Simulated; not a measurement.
# Cd2Hg2O4, PBEsol: a self-consistent calculation at fixed positions

Program: an electronic-structure code (development build), plane waves with its own PAW datasets. The cell is strained, with displaced atoms. It was generated, and needn't be a real material.

## Input

Lengths are in Å, energies in eV and positions fractional. Keys for the starting density, mixing and convergence are left out.

```yaml
crystal:
  lattice:
    - [2.889561, 5.048757, 0.016332]
    - [2.914263, -1.697071, 0.011431]
    - [0.101602, -0.004632, -5.919532]
  atoms:
    - { symbol: Cd, position: [0.026879, 0.01955, 0.977162] }
    - { symbol: Cd, position: [0.489731, 0.521938, 0.026229] }
    - { symbol: Hg, position: [0.216301, 0.780045, 0.493721] }
    - { symbol: Hg, position: [0.714447, 0.217766, 0.535154] }
    - { symbol: O, position: [0.203016, 0.412483, 0.2133] }
    - { symbol: O, position: [0.657196, 0.035875, 0.219558] }
    - { symbol: O, position: [0.39907, 0.036391, 0.831408] }
    - { symbol: O, position: [0.818272, 0.570724, 0.845399] }
kpoints:
  mp_grid: { grid: [3, 5, 3], shift: [0.0, 0.5, 0.0] }
magnetization:
  spin_polarized: false
scf:
  occupations: { method: fermi_dirac, width: 0.1482 }
  lower_state_search: "off"
hamiltonian:
  pseudopotentials: { kind: paw }
  xc: pbesol
basis:
  ecutwfc: 420
```

## Result

- Free energy: -45941.0892 eV per cell, -5742.6362 eV per atom (its zero depends on the PAW datasets)
- Energy extrapolated to zero smearing: -45941.0437 eV per cell
- Valence electrons: 104
- k-points at the start of the run: 23
- Spin: not polarised

Electrons near each atom are the smooth valence density's integral over a sphere (radii in Å: Cd 1.40, Hg 1.40, O 0.95). The spheres may overlap, only waves up to 11 Å⁻¹ are summed, and the values aren't ionic charges.

| Atom | Electrons |
|---|---|
| Cd 1 | 18.79 |
| Cd 2 | 19.18 |
| Hg 3 | 18.50 |
| Hg 4 | 18.60 |
| O 5 | 5.61 |
| O 6 | 5.56 |
| O 7 | 5.55 |
| O 8 | 5.55 |

Long-wave Fourier components of the smooth valence density, as its integral over the cell times exp(-iG·r), in electrons:

| h k l | d, Å | Re | Im |
|---|---|---|---|
| 0 0 1 | 5.920 | 8.95 | 1.29 |
| 1 0 0 | 5.817 | -4.07 | -3.01 |
| 1 0 1 | 4.160 | -6.50 | 1.04 |
| 1 0 -1 | 4.138 | 4.30 | -5.86 |
| 0 1 0 | 3.372 | 6.20 | -2.31 |
| 0 0 2 | 2.960 | 36.8 | -0.61 |
| 0 1 1 | 2.945 | -5.16 | 4.15 |
| 1 -1 0 | 2.927 | -2.07 | -3.41 |
| 0 1 -1 | 2.915 | -4.52 | -4.63 |
| 2 0 0 | 2.909 | -3.37 | -11.8 |
| 1 1 0 | 2.908 | 36.7 | 2.94 |
| 1 0 2 | 2.643 | 6.24 | 4.19 |
| 1 0 -2 | 2.633 | -1.73 | -11.2 |
| 1 -1 -1 | 2.632 | 30.4 | 6.67 |

This state isn't known to be the ground state.
